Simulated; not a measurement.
# Dy2As4Sc2, PBE: a self-consistent calculation at fixed positions

Program: an electronic-structure code (development build), plane waves with its own PAW datasets. The cell is a known structure type with other elements put in, then strained and with its atoms displaced. It was generated, and needn't be a real material.

## Input

Lengths are in Å, energies in eV and positions fractional. Keys for the starting density, mixing and convergence are left out.

```yaml
crystal:
  lattice:
    - [4.035337, 0.023103, -0.015364]
    - [0.023103, 3.864099, 0.019577]
    - [-0.038952, 0.049632, 9.751774]
  atoms:
    - { symbol: Dy, position: [0.256921, 0.248705, 0.238422] }
    - { symbol: Dy, position: [0.750803, 0.766794, 0.758689] }
    - { symbol: As, position: [0.744012, 0.250089, 0.004849] }
    - { symbol: As, position: [0.25478, 0.767636, 0.005748] }
    - { symbol: As, position: [0.767923, 0.739028, 0.336876] }
    - { symbol: As, position: [0.26559, 0.253015, 0.655037] }
    - { symbol: Sc, position: [0.757748, 0.250409, 0.492709] }
    - { symbol: Sc, position: [0.24097, 0.760231, 0.495433] }
kpoints:
  mp_grid: { grid: [5, 5, 2], shift: [0.5, 0.0, 0.5] }
magnetization:
  spin_polarized: false
scf:
  occupations: { method: fermi_dirac }
  lower_state_search: "off"
hamiltonian:
  pseudopotentials: { kind: paw }
  xc: pbe
basis:
  ecutwfc: 420
```

## Result

- Free energy: -44905.1871 eV per cell, -5613.1484 eV per atom (its zero depends on the PAW datasets)
- Energy extrapolated to zero smearing: -44904.4083 eV per cell
- Valence electrons: 122
- k-points at the start of the run: 25
- Spin: not polarised

Electrons near each atom are the smooth valence density's integral over a sphere (radii in Å: Dy 1.40, As 1.40, Sc 1.40). The spheres may overlap, only waves up to 11 Å⁻¹ are summed, and the values aren't ionic charges.

| Atom | Electrons |
|---|---|
| Dy 1 | 18.03 |
| Dy 2 | 17.97 |
| As 3 | 13.99 |
| As 4 | 13.99 |
| As 5 | 14.59 |
| As 6 | 14.55 |
| Sc 7 | 10.26 |
| Sc 8 | 10.26 |

Long-wave Fourier components of the smooth valence density, as its integral over the cell times exp(-iG·r), in electrons:

| h k l | d, Å | Re | Im |
|---|---|---|---|
| 0 0 1 | 9.751 | -5.08 | -2.11 |
| 0 0 2 | 4.876 | -0.35 | -1.51 |
| 1 0 0 | 4.035 | -0.37 | -0.03 |
| 0 1 0 | 3.864 | 2.41 | -0.22 |
| 1 0 -1 | 3.739 | 8.05 | 1.57 |
| 1 0 1 | 3.718 | -11.3 | -1.12 |
| 0 1 1 | 3.605 | -8.11 | 1.98 |
| 0 1 -1 | 3.579 | 10.8 | -1.66 |
| 0 0 3 | 3.250 | 23.2 | -2.15 |
| 1 0 -2 | 3.121 | 22.7 | -3.22 |
| 1 0 2 | 3.097 | -21.9 | 1.17 |
| 0 1 2 | 3.043 | -20.9 | -1.38 |
| 0 1 -2 | 3.013 | 21.7 | -0.58 |
| 1 1 0 | 2.807 | -12.2 | 1.97 |

This state isn't known to be the ground state.
